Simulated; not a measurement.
# Se6Yb2Ho2, a composed functional +U: a self-consistent calculation at fixed positions

Program: an electronic-structure code (development build), plane waves with its own PAW datasets. The cell is a slab in vacuum. It was generated, and needn't be a real material.

## Input

Lengths are in Å, energies in eV and positions fractional. Keys for the starting density, mixing and convergence are left out.

```yaml
crystal:
  lattice:
    - [3.877394, 0.0, 0.0]
    - [0.101734, -9.526364, 0.0]
    - [0.0, 0.0, 21.90595373]
  atoms:
    - { symbol: Se, position: [0.314263, 0.77523, 0.47635292] }
    - { symbol: Se, position: [0.273468, 0.254484, 0.57753211] }
    - { symbol: Yb, position: [0.293587, 0.997838, 0.52970705], spin: 1.0 }
    - { symbol: Yb, position: [0.28563, 0.497832, 0.52928046], spin: 1.0 }
    - { symbol: Se, position: [0.828543, 0.936718, 0.61197763] }
    - { symbol: Se, position: [0.803136, 0.433074, 0.44968448] }
    - { symbol: Se, position: [0.800759, 0.061262, 0.44891476] }
    - { symbol: Se, position: [0.792431, 0.571034, 0.60834698] }
    - { symbol: Ho, position: [0.831489, 0.737005, 0.38802237], spin: 4.0 }
    - { symbol: Ho, position: [0.315242, 0.248664, 0.39352985], spin: 4.0 }
kpoints:
  mp_grid: { grid: [5, 2, 1], shift: [0.5, 0.0, 0.0] }
magnetization:
  spin_polarized: true
scf:
  occupations: { method: fermi_dirac }
hamiltonian:
  pseudopotentials: { kind: paw }
  xc: { exchange: b88, correlation: lyp }
  hubbard:
    projectors: all-electron-ortho-atomic
    sites: [{ species: Yb, l: f, u_eff: 2.97 }]
efield:
  axis: 3
  dipole_correction: true
basis:
  ecutwfc: 420
```

## Result

- Free energy: -83208.6231 eV per cell, -8320.8623 eV per atom (its zero depends on the PAW datasets)
- Energy extrapolated to zero smearing: -83208.3987 eV per cell
- Valence electrons: 186
- k-points at the start of the run: 6
- Spin: collinear
- Total spin moment of the cell: about 6.8 μB

Electrons near each atom are the smooth valence density's integral over a sphere (radii in Å: Se 1.40, Yb 1.40, Ho 1.40). The spheres may overlap, only waves up to 11 Å⁻¹ are summed, and the values aren't ionic charges. The spin moments are the program's own, from other spheres that don't overlap.

| Atom | Electrons | Spin moment, μB |
|---|---|---|
| Se 1 | 15.31 | -0.01 |
| Se 2 | 14.95 | 0.00 |
| Yb 3 | 22.44 | 0.01 |
| Yb 4 | 22.35 | -0.01 |
| Se 5 | 14.85 | 0.00 |
| Se 6 | 15.22 | -0.01 |
| Se 7 | 15.19 | 0.00 |
| Se 8 | 14.86 | 0.00 |
| Ho 9 | 18.87 | 3.37 |
| Ho 10 | 18.85 | 3.41 |

Long-wave Fourier components of the smooth valence density, as its integral over the cell times exp(-iG·r), in electrons:

| h k l | d, Å | Re | Im |
|---|---|---|---|
| 0 0 1 | 21.906 | -163 | -1.97 |
| 0 0 2 | 10.953 | 105 | 2.23 |
| 0 1 0 | 9.526 | 1.07 | 0.29 |
| 0 1 1 | 8.736 | -2.98 | 1.53 |
| 0 1 -1 | 8.736 | 0.73 | 0.06 |
| 0 0 3 | 7.302 | -37.8 | -0.47 |
| 0 1 2 | 7.188 | 3.40 | -3.31 |
| 0 1 -2 | 7.188 | -0.79 | -2.11 |
| 0 1 3 | 5.795 | -1.69 | 1.95 |
| 0 1 -3 | 5.795 | -1.61 | 3.13 |
| 0 0 4 | 5.476 | -13.3 | -2.47 |
| 0 2 0 | 4.763 | 16.9 | 2.84 |
| 0 1 4 | 4.748 | -1.56 | 4.10 |
| 0 1 -4 | 4.748 | 5.78 | -0.37 |

This state isn't known to be the ground state. An open f shell has many self-consistent states, and a run often ends in a higher one.
